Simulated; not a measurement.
# Zn4Nb2Cl8, a composed functional: a self-consistent calculation at fixed positions

Program: an electronic-structure code (development build), plane waves with its own PAW datasets. The cell is a known structure type with other elements put in, at an estimated volume. It was generated, and needn't be a real material.

## Input

Lengths are in Å, energies in eV and positions fractional. Keys for the starting density, mixing and convergence are left out.

```yaml
crystal:
  lattice:
    - [-7.519993, 0.0, 0.0]
    - [3.440957, -3.806837, 5.136541]
    - [-3.440957, 3.806837, 5.136541]
  atoms:
    - { symbol: Zn, position: [0.75, 0.812, 0.812] }
    - { symbol: Zn, position: [0.25, 0.188, 0.188] }
    - { symbol: Zn, position: [0.0, 0.5, 0.5] }
    - { symbol: Zn, position: [0.5, 0.5, 0.5] }
    - { symbol: Nb, position: [0.5, 0.0, 0.5] }
    - { symbol: Nb, position: [0.0, 0.5, 0.0] }
    - { symbol: Cl, position: [0.9982, 0.2613, 0.7533] }
    - { symbol: Cl, position: [0.5018, 0.7533, 0.2613] }
    - { symbol: Cl, position: [0.0018, 0.7387, 0.2467] }
    - { symbol: Cl, position: [0.4982, 0.2467, 0.7387] }
    - { symbol: Cl, position: [0.0023, 0.266, 0.25] }
    - { symbol: Cl, position: [0.4977, 0.25, 0.266] }
    - { symbol: Cl, position: [0.9977, 0.734, 0.75] }
    - { symbol: Cl, position: [0.5023, 0.75, 0.734] }
kpoints:
  mp_grid: { grid: [3, 3, 3], shift: [0.0, 0.0, 0.0] }
magnetization:
  spin_polarized: false
scf:
  occupations: { method: cold, width: 0.0105 }
  lower_state_search: "off"
hamiltonian:
  pseudopotentials: { kind: paw }
  xc: { exchange: b88, correlation: vwn5 }
basis:
  ecutwfc: 420
```

## Result

- Free energy: -31488.0060 eV per cell, -2249.1433 eV per atom (its zero depends on the PAW datasets)
- Energy extrapolated to zero smearing: -31488.0057 eV per cell
- Valence electrons: 130
- k-points at the start of the run: 10
- Spin: not polarised

Electrons near each atom are the smooth valence density's integral over a sphere (radii in Å: Zn 1.40, Nb 1.40, Cl 1.28). The spheres may overlap, only waves up to 11 Å⁻¹ are summed, and the values aren't ionic charges.

| Atom | Electrons |
|---|---|
| Zn 1 | 11.72 |
| Zn 2 | 11.72 |
| Zn 3 | 11.15 |
| Zn 4 | 11.15 |
| Nb 5 | 11.37 |
| Nb 6 | 11.37 |
| Cl 7 | 6.29 |
| Cl 8 | 6.29 |
| Cl 9 | 6.29 |
| Cl 10 | 6.29 |
| Cl 11 | 6.48 |
| Cl 12 | 6.48 |
| Cl 13 | 6.48 |
| Cl 14 | 6.48 |

Long-wave Fourier components of the smooth valence density, as its integral over the cell times exp(-iG·r), in electrons:

| h k l | d, Å | Re | Im |
|---|---|---|---|
| 0 1 0 | 6.117 | -15.1 | 0.00 |
| 0 0 1 | 6.117 | -15.1 | 0.00 |
| 1 0 1 | 6.054 | 3.82 | 0.00 |
| 1 -1 0 | 6.054 | -3.82 | 0.00 |
| 0 1 1 | 5.136 | -13.7 | 0.00 |
| 0 1 -1 | 3.807 | 20.3 | 0.00 |
| 1 1 1 | 3.779 | -13.1 | 0.00 |
| 1 -1 -1 | 3.779 | 13.1 | 0.00 |
| 2 -1 1 | 3.747 | -16.8 | 0.00 |
| 1 0 2 | 3.630 | -13.2 | 0.00 |
| 1 -2 0 | 3.630 | 13.2 | 0.00 |
| 1 0 -1 | 3.325 | 33.5 | 0.00 |
| 1 1 0 | 3.325 | -33.5 | 0.00 |
| 2 0 1 | 3.295 | -25.9 | 0.00 |

This state isn't known to be the ground state.
